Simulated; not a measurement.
# Ni2F4, r2SCAN with spin-orbit coupling: a self-consistent calculation at fixed positions

Program: an electronic-structure code (development build), plane waves with its own PAW datasets. The cell is strained, with displaced atoms. It was generated, and needn't be a real material.

## Input

Lengths are in Å, energies in eV and positions fractional. Keys for the starting density, mixing and convergence are left out.

```yaml
crystal:
  lattice:
    - [4.779156, -0.005965, -0.008185]
    - [-0.005965, 4.787668, -0.001893]
    - [-0.005427, -0.001255, 3.165035]
  atoms:
    - { symbol: Ni, position: [0.005928, 0.981204, 0.052284], spin: 2, spin_axis: [-0.00171, -0.0004, 1.0] }
    - { symbol: Ni, position: [0.495019, 0.4932, 0.506441], spin: -2, spin_axis: [-0.00171, -0.0004, 1.0] }
    - { symbol: F, position: [0.290541, 0.327396, 0.984379] }
    - { symbol: F, position: [0.186207, 0.836685, 0.583566] }
    - { symbol: F, position: [0.697643, 0.710271, 0.032246] }
    - { symbol: F, position: [0.827427, 0.206382, 0.550263] }
kpoints:
  mp_grid: { grid: [4, 4, 6], shift: [0.5, 0.0, 0.0] }
magnetization:
  noncollinear: true
  spin_orbit: true
scf:
  occupations: { method: cold, width: 0.0349 }
hamiltonian:
  pseudopotentials: { kind: paw_fr }
  xc: r2scan
basis:
  ecutwfc: 500
```

## Result

- Free energy: -14927.6598 eV per cell, -2487.9433 eV per atom (its zero depends on the PAW datasets)
- Energy extrapolated to zero smearing: -14927.6598 eV per cell
- Valence electrons: 64
- k-points at the start of the run: 96
- Spin: spinor wavefunctions
- Total spin moment of the cell: about (0.0, 0.0, 0.0) μB

Electrons near each atom are the smooth valence density's integral over a sphere (radii in Å: Ni 1.38, F 0.96). The spheres may overlap, only waves up to 11 Å⁻¹ are summed, and the values aren't ionic charges. The spin moments are the program's own, under a smooth weight round each atom that overlaps its neighbours', so an atom can show some of a neighbour's spin and they needn't add up to the total.

| Atom | Electrons | Spin moment (x, y, z), μB |
|---|---|---|
| Ni 1 | 17.59 | 0.00, 0.00, 1.71 |
| Ni 2 | 17.15 | 0.00, 0.00, -1.72 |
| F 3 | 6.74 | 0.00, 0.00, -0.11 |
| F 4 | 6.78 | 0.00, 0.00, 0.17 |
| F 5 | 6.75 | 0.00, 0.00, -0.02 |
| F 6 | 6.74 | 0.00, 0.00, 0.06 |

Long-wave Fourier components of the smooth valence density, as its integral over the cell times exp(-iG·r), in electrons:

| h k l | d, Å | Re | Im |
|---|---|---|---|
| 0 1 0 | 4.788 | 0.40 | 1.01 |
| 1 0 0 | 4.779 | 1.84 | -1.41 |
| 1 -1 0 | 3.387 | 31.7 | -1.25 |
| 1 1 0 | 3.378 | 30.2 | 0.88 |
| 0 0 1 | 3.165 | 0.19 | 0.15 |
| 1 0 -1 | 2.643 | 15.3 | 2.18 |
| 0 1 -1 | 2.641 | 15.9 | 5.97 |
| 0 1 1 | 2.639 | 18.5 | 0.43 |
| 1 0 1 | 2.635 | 19.9 | -3.09 |
| 0 2 0 | 2.394 | 10.5 | 7.21 |
| 2 0 0 | 2.390 | 10.0 | -0.22 |
| 1 -1 -1 | 2.314 | 13.4 | 6.19 |
| 1 1 -1 | 2.313 | -16.1 | 1.33 |
| 1 -1 1 | 2.310 | 14.0 | -6.09 |

This state isn't known to be the ground state.
